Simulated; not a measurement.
# RbOF5BiCs2, PBE: a self-consistent calculation at fixed positions

Program: an electronic-structure code (development build), plane waves with its own PAW datasets. The cell is a crystal's, with a point defect. It was generated, and needn't be a real material.

## Input

Lengths are in Å, energies in eV and positions fractional. Keys for the starting density, mixing and convergence are left out.

```yaml
crystal:
  lattice:
    - [0.026334, 4.777938, 4.76062]
    - [4.839927, -0.001284, 4.788238]
    - [4.860881, 4.826509, -0.022237]
  atoms:
    - { symbol: Rb, position: [0.502591, 0.506776, 0.493461] }
    - { symbol: O, position: [0.770595, 0.230945, 0.232664] }
    - { symbol: F, position: [0.235227, 0.764224, 0.231407] }
    - { symbol: F, position: [0.223826, 0.776564, 0.766848] }
    - { symbol: F, position: [0.774995, 0.21627, 0.781224] }
    - { symbol: F, position: [0.215071, 0.231668, 0.782677] }
    - { symbol: F, position: [0.761706, 0.760543, 0.235157] }
    - { symbol: Bi, position: [0.995632, 0.009394, 0.004244] }
    - { symbol: Cs, position: [0.237176, 0.254097, 0.257788] }
    - { symbol: Cs, position: [0.74042, 0.748465, 0.748092] }
kpoints:
  mp_grid: { grid: [3, 3, 3], shift: [0.5, 0.5, 0.5] }
magnetization:
  spin_polarized: false
scf:
  occupations: { method: fermi_dirac }
  lower_state_search: "off"
hamiltonian:
  pseudopotentials: { kind: paw }
  xc: pbe
total_charge: -1
basis:
  ecutwfc: 420
```

## Result

- Free energy: -31615.5950 eV per cell, -3161.5595 eV per atom (its zero depends on the PAW datasets)
- Energy extrapolated to zero smearing: -31615.5950 eV per cell
- Valence electrons: 84
- k-points at the start of the run: 14
- Spin: not polarised

Electrons near each atom are the smooth valence density's integral over a sphere (radii in Å: Rb 1.40, O 0.95, F 0.96, Bi 1.40, Cs 1.40). The spheres may overlap, only waves up to 11 Å⁻¹ are summed, and the values aren't ionic charges.

| Atom | Electrons |
|---|---|
| Rb 1 | 7.59 |
| O 2 | 5.57 |
| F 3 | 6.71 |
| F 4 | 6.71 |
| F 5 | 6.73 |
| F 6 | 6.73 |
| F 7 | 6.71 |
| Bi 8 | 12.93 |
| Cs 9 | 6.71 |
| Cs 10 | 6.71 |

Long-wave Fourier components of the smooth valence density, as its integral over the cell times exp(-iG·r), in electrons:

| h k l | d, Å | Re | Im |
|---|---|---|---|
| 0 0 1 | 5.588 | 9.97 | -0.04 |
| 0 1 0 | 5.556 | 9.72 | 0.60 |
| 1 1 1 | 5.553 | 9.60 | 0.32 |
| 1 0 0 | 5.513 | 10.5 | -0.24 |
| 0 1 1 | 4.837 | 20.4 | -0.29 |
| 1 0 1 | 4.803 | 19.2 | 0.96 |
| 1 1 0 | 4.785 | 19.1 | -2.31 |
| 1 1 2 | 3.425 | 11.1 | 0.16 |
| 0 1 -1 | 3.408 | 9.50 | -2.92 |
| 1 2 1 | 3.404 | 10.8 | -0.65 |
| 1 0 -1 | 3.400 | 11.2 | -0.89 |
| 1 -1 0 | 3.391 | 11.1 | 2.36 |
| 2 1 1 | 3.372 | 9.08 | -0.22 |
| 0 1 2 | 2.922 | 4.45 | -2.00 |

This state isn't known to be the ground state.
